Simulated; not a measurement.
# Ti2Fe2O6, PBE: a self-consistent calculation at fixed positions

Program: an electronic-structure code (development build), plane waves with its own PAW datasets. The cell is a known structure type with other elements put in, at an estimated volume. It was generated, and needn't be a real material.

## Input

Lengths are in Å, energies in eV and positions fractional. Keys for the starting density, mixing and convergence are left out.

```yaml
crystal:
  lattice:
    - [2.56700354, 4.44618021, 0.0]
    - [-2.56700354, 4.44618021, 0.0]
    - [-2.56700354, 1.48205708, 4.70628831]
  atoms:
    - { symbol: Ti, position: [0.35412, 0.29176, 0.06236], spin: 1.0 }
    - { symbol: Ti, position: [0.64588, 0.70824, 0.93764], spin: 1.0 }
    - { symbol: Fe, position: [0.14523, 0.70954, 0.43569], spin: 4.0 }
    - { symbol: Fe, position: [0.85477, 0.29046, 0.56431], spin: -4.0 }
    - { symbol: O, position: [0.55162, 0.17986, 0.75906] }
    - { symbol: O, position: [0.26852, 0.79256, 0.75906] }
    - { symbol: O, position: [0.93892, 0.50946, 0.75906] }
    - { symbol: O, position: [0.44838, 0.82014, 0.24094] }
    - { symbol: O, position: [0.73148, 0.20744, 0.24094] }
    - { symbol: O, position: [0.06108, 0.49054, 0.24094] }
kpoints:
  mp_grid: { grid: [4, 5, 4], shift: [0.0, 0.0, 0.5] }
magnetization:
  spin_polarized: true
scf:
  occupations: { method: fermi_dirac }
hamiltonian:
  pseudopotentials: { kind: paw }
  xc: pbe
basis:
  ecutwfc: 420
```

## Result

- Free energy: -17372.1367 eV per cell, -1737.2137 eV per atom (its zero depends on the PAW datasets)
- Energy extrapolated to zero smearing: -17372.0602 eV per cell
- Valence electrons: 92
- k-points at the start of the run: 40
- Spin: collinear
- Total spin moment of the cell: about -8.0 μB

Electrons near each atom are the smooth valence density's integral over a sphere (radii in Å: Ti 1.40, Fe 1.40, O 0.95). The spheres may overlap, only waves up to 11 Å⁻¹ are summed, and the values aren't ionic charges. The spin moments are the program's own, from other spheres that don't overlap.

| Atom | Electrons | Spin moment, μB |
|---|---|---|
| Ti 1 | 11.72 | -0.01 |
| Ti 2 | 11.72 | -0.01 |
| Fe 3 | 15.47 | -3.37 |
| Fe 4 | 15.47 | -3.37 |
| O 5 | 5.72 | -0.10 |
| O 6 | 5.72 | -0.10 |
| O 7 | 5.72 | -0.10 |
| O 8 | 5.72 | -0.10 |
| O 9 | 5.72 | -0.10 |
| O 10 | 5.72 | -0.10 |

Long-wave Fourier components of the smooth valence density, as its integral over the cell times exp(-iG·r), in electrons:

| h k l | d, Å | Re | Im |
|---|---|---|---|
| 0 0 1 | 4.706 | -5.78 | 0.00 |
| 1 1 0 | 4.241 | 3.77 | 0.00 |
| 0 1 1 | 4.241 | 3.77 | 0.00 |
| 1 0 0 | 4.241 | 3.77 | 0.00 |
| 1 0 -1 | 3.762 | -13.7 | 0.00 |
| 1 1 1 | 3.762 | -13.7 | 0.00 |
| 0 1 0 | 3.762 | -13.7 | 0.00 |
| 1 1 -1 | 2.764 | -28.0 | 0.00 |
| 0 1 2 | 2.764 | -28.0 | 0.00 |
| 1 0 1 | 2.764 | -28.0 | 0.00 |
| 2 1 0 | 2.567 | 21.6 | 0.00 |
| 1 -1 -1 | 2.567 | 21.6 | 0.00 |
| 1 2 1 | 2.567 | 21.6 | 0.00 |
| 0 1 -1 | 2.384 | -0.61 | 0.00 |

This state isn't known to be the ground state.
